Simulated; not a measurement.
# Ca3B4, PBE: a self-consistent calculation at fixed positions

Program: an electronic-structure code (development build), plane waves with its own PAW datasets. The cell is a known structure type with other elements put in, then strained and with its atoms displaced. It was generated, and needn't be a real material.

## Input

Lengths are in Å, energies in eV and positions fractional. Keys for the starting density, mixing and convergence are left out.

```yaml
crystal:
  lattice:
    - [0.005179, -0.034286, 3.541657]
    - [3.718495, 0.01932, 0.005443]
    - [1.897764, 7.85468, -1.844784]
  atoms:
    - { symbol: Ca, position: [0.50032, 0.044366, 0.005092] }
    - { symbol: B, position: [0.339998, 0.626602, 0.742232] }
    - { symbol: B, position: [0.578523, 0.394971, 0.260745] }
    - { symbol: Ca, position: [0.185643, 0.814163, 0.374318] }
    - { symbol: Ca, position: [0.790763, 0.187227, 0.619032] }
    - { symbol: B, position: [0.951933, 0.506524, 0.889146] }
    - { symbol: B, position: [0.06579, 0.445729, 0.100005] }
kpoints:
  mp_grid: { grid: [5, 5, 3], shift: [0.5, 0.0, 0.0] }
magnetization:
  spin_polarized: false
scf:
  occupations: { method: fermi_dirac, width: 0.0731 }
  lower_state_search: "off"
hamiltonian:
  pseudopotentials: { kind: paw }
  xc: pbe
basis:
  ecutwfc: 420
```

## Result

- Free energy: -6072.2008 eV per cell, -867.4573 eV per atom (its zero depends on the PAW datasets)
- Energy extrapolated to zero smearing: -6072.1722 eV per cell
- Valence electrons: 42
- k-points at the start of the run: 38
- Spin: not polarised

Electrons near each atom are the smooth valence density's integral over a sphere (radii in Å: Ca 1.40, B 1.15). The spheres may overlap, only waves up to 11 Å⁻¹ are summed, and the values aren't ionic charges.

| Atom | Electrons |
|---|---|
| Ca 1 | 8.77 |
| B 2 | 2.55 |
| B 3 | 2.58 |
| Ca 4 | 8.66 |
| Ca 5 | 8.64 |
| B 6 | 2.88 |
| B 7 | 2.87 |

Long-wave Fourier components of the smooth valence density, as its integral over the cell times exp(-iG·r), in electrons:

| h k l | d, Å | Re | Im |
|---|---|---|---|
| 0 0 1 | 7.826 | 0.09 | -0.41 |
| 0 0 2 | 3.913 | 4.30 | -0.27 |
| 0 1 1 | 3.626 | 5.56 | -2.36 |
| 0 1 0 | 3.609 | 5.12 | -2.21 |
| 1 0 -1 | 3.468 | 0.12 | -0.83 |
| 1 0 0 | 3.439 | -1.53 | -0.52 |
| 0 1 2 | 3.043 | -3.76 | -2.81 |
| 0 1 -1 | 3.013 | -4.74 | -1.51 |
| 1 0 -2 | 2.957 | -12.2 | -0.27 |
| 1 0 1 | 2.904 | -11.9 | -0.25 |
| 0 0 3 | 2.609 | 11.5 | -0.14 |
| 1 1 0 | 2.568 | 5.06 | 2.19 |
| 1 -1 -1 | 2.560 | 5.04 | 0.32 |
| 1 -1 -2 | 2.449 | -12.6 | -1.59 |

This state isn't known to be the ground state.
